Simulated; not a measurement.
# Cu4CdYb, a composed functional: a self-consistent calculation at fixed positions

Program: an electronic-structure code (development build), plane waves with its own PAW datasets. The cell matches entry 7222719 of the Crystallography Open Database, at 1.034 times its volume per atom.

## Input

Lengths are in Å, energies in eV and positions fractional. Keys for the starting density, mixing and convergence are left out.

```yaml
crystal:
  lattice:
    - [0.0, 3.604849, 3.604849]
    - [3.604849, 0.0, 3.604849]
    - [3.604849, 3.604849, 0.0]
  atoms:
    - { symbol: Cu, position: [0.37413, 0.37413, 0.37413] }
    - { symbol: Cu, position: [0.87761, 0.37413, 0.37413] }
    - { symbol: Cu, position: [0.37413, 0.37413, 0.87761] }
    - { symbol: Cu, position: [0.37413, 0.87761, 0.37413] }
    - { symbol: Cd, position: [0.0, 0.0, 0.0] }
    - { symbol: Yb, position: [0.75, 0.75, 0.75] }
kpoints:
  mp_grid: { grid: [4, 4, 4], shift: [0.0, 0.0, 0.0] }
magnetization:
  spin_polarized: false
scf:
  occupations: { method: methfessel_paxton, width: 0.019 }
  lower_state_search: "off"
hamiltonian:
  pseudopotentials: { kind: paw }
  xc: { exchange: { pbe: 0.69, rpw86: 0.31 }, correlation: lda }
basis:
  ecutwfc: 420
```

## Result

- Free energy: -48885.7375 eV per cell, -8147.6229 eV per atom (its zero depends on the PAW datasets)
- Energy extrapolated to zero smearing: -48885.7369 eV per cell
- Valence electrons: 120
- k-points at the start of the run: 8
- Spin: not polarised

Electrons near each atom are the smooth valence density's integral over a sphere (radii in Å: Cu 1.40, Cd 1.40, Yb 1.40). The spheres may overlap, only waves up to 11 Å⁻¹ are summed, and the values aren't ionic charges.

| Atom | Electrons |
|---|---|
| Cu 1 | 18.67 |
| Cu 2 | 18.67 |
| Cu 3 | 18.67 |
| Cu 4 | 18.67 |
| Cd 5 | 18.83 |
| Yb 6 | 22.13 |

Long-wave Fourier components of the smooth valence density, as its integral over the cell times exp(-iG·r), in electrons:

| h k l | d, Å | Re | Im |
|---|---|---|---|
| 0 0 1 | 4.162 | -6.81 | -4.35 |
| 0 1 0 | 4.162 | -6.81 | -4.35 |
| 1 0 0 | 4.162 | -6.81 | -4.35 |
| 1 1 1 | 4.162 | -6.81 | 4.35 |
| 0 1 1 | 3.605 | -3.75 | 0.00 |
| 1 0 1 | 3.605 | -3.75 | 0.00 |
| 1 1 0 | 3.605 | -3.75 | 0.00 |
| 0 1 -1 | 2.549 | 26.7 | 0.00 |
| 1 0 -1 | 2.549 | 26.7 | 0.00 |
| 1 1 2 | 2.549 | 26.7 | 0.00 |
| 1 2 1 | 2.549 | 26.7 | 0.00 |
| 1 -1 0 | 2.549 | 26.7 | 0.00 |
| 2 1 1 | 2.549 | 26.7 | 0.00 |
| 0 1 2 | 2.174 | 27.4 | -30.0 |

This state isn't known to be the ground state.
